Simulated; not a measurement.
# Ca4O4, PBE: a self-consistent calculation at fixed positions

Program: an electronic-structure code (development build), plane waves with its own PAW datasets. The cell is strained, with displaced atoms. It was generated, and needn't be a real material.

## Input

Lengths are in Å, energies in eV and positions fractional. Keys for the starting density, mixing and convergence are left out.

```yaml
crystal:
  lattice:
    - [-2.44281, 2.526124, 5.05079]
    - [2.581439, -2.490352, 5.102218]
    - [2.503415, 2.499529, 0.0436]
  atoms:
    - { symbol: Ca, position: [0.991104, 0.011259, 0.99602] }
    - { symbol: Ca, position: [0.004361, 0.500309, 0.493006] }
    - { symbol: Ca, position: [0.519843, 0.000389, 0.487446] }
    - { symbol: Ca, position: [0.489085, 0.515589, 0.999581] }
    - { symbol: O, position: [0.256379, 0.222301, 0.029953] }
    - { symbol: O, position: [0.254277, 0.736687, 0.466951] }
    - { symbol: O, position: [0.741193, 0.248876, 0.512943] }
    - { symbol: O, position: [0.737427, 0.755108, 0.987478] }
kpoints:
  mp_grid: { grid: [3, 3, 5], shift: [0.5, 0.0, 0.0] }
magnetization:
  spin_polarized: false
scf:
  occupations: { method: fermi_dirac }
  lower_state_search: "off"
hamiltonian:
  pseudopotentials: { kind: paw }
  xc: pbe
basis:
  ecutwfc: 420
```

## Result

- Free energy: -9550.1433 eV per cell, -1193.7679 eV per atom (its zero depends on the PAW datasets)
- Energy extrapolated to zero smearing: -9550.1433 eV per cell
- Valence electrons: 64
- k-points at the start of the run: 23
- Spin: not polarised

Electrons near each atom are the smooth valence density's integral over a sphere (radii in Å: Ca 1.40, O 0.95). The spheres may overlap, only waves up to 11 Å⁻¹ are summed, and the values aren't ionic charges.

| Atom | Electrons |
|---|---|
| Ca 1 | 8.49 |
| Ca 2 | 8.46 |
| Ca 3 | 8.55 |
| Ca 4 | 8.52 |
| O 5 | 5.59 |
| O 6 | 5.60 |
| O 7 | 5.60 |
| O 8 | 5.60 |

Long-wave Fourier components of the smooth valence density, as its integral over the cell times exp(-iG·r), in electrons:

| h k l | d, Å | Re | Im |
|---|---|---|---|
| 0 1 0 | 5.857 | 0.79 | 0.27 |
| 1 0 0 | 5.779 | -1.14 | 0.65 |
| 1 1 0 | 5.075 | 0.10 | 0.52 |
| 1 -1 0 | 3.550 | -0.20 | 2.62 |
| 0 0 1 | 3.537 | 0.04 | -1.80 |
| 1 2 0 | 3.071 | -1.65 | 0.54 |
| 0 1 1 | 3.048 | 1.43 | 0.27 |
| 2 1 0 | 3.037 | -0.42 | -1.11 |
| 1 0 1 | 3.034 | -2.77 | -0.31 |
| 0 1 -1 | 3.007 | 1.17 | 0.52 |
| 1 0 -1 | 2.999 | 2.33 | -0.96 |
| 1 1 1 | 2.936 | 4.28 | -1.71 |
| 0 2 0 | 2.929 | 4.26 | -3.99 |
| 2 0 0 | 2.889 | 3.87 | -0.90 |

This state isn't known to be the ground state.
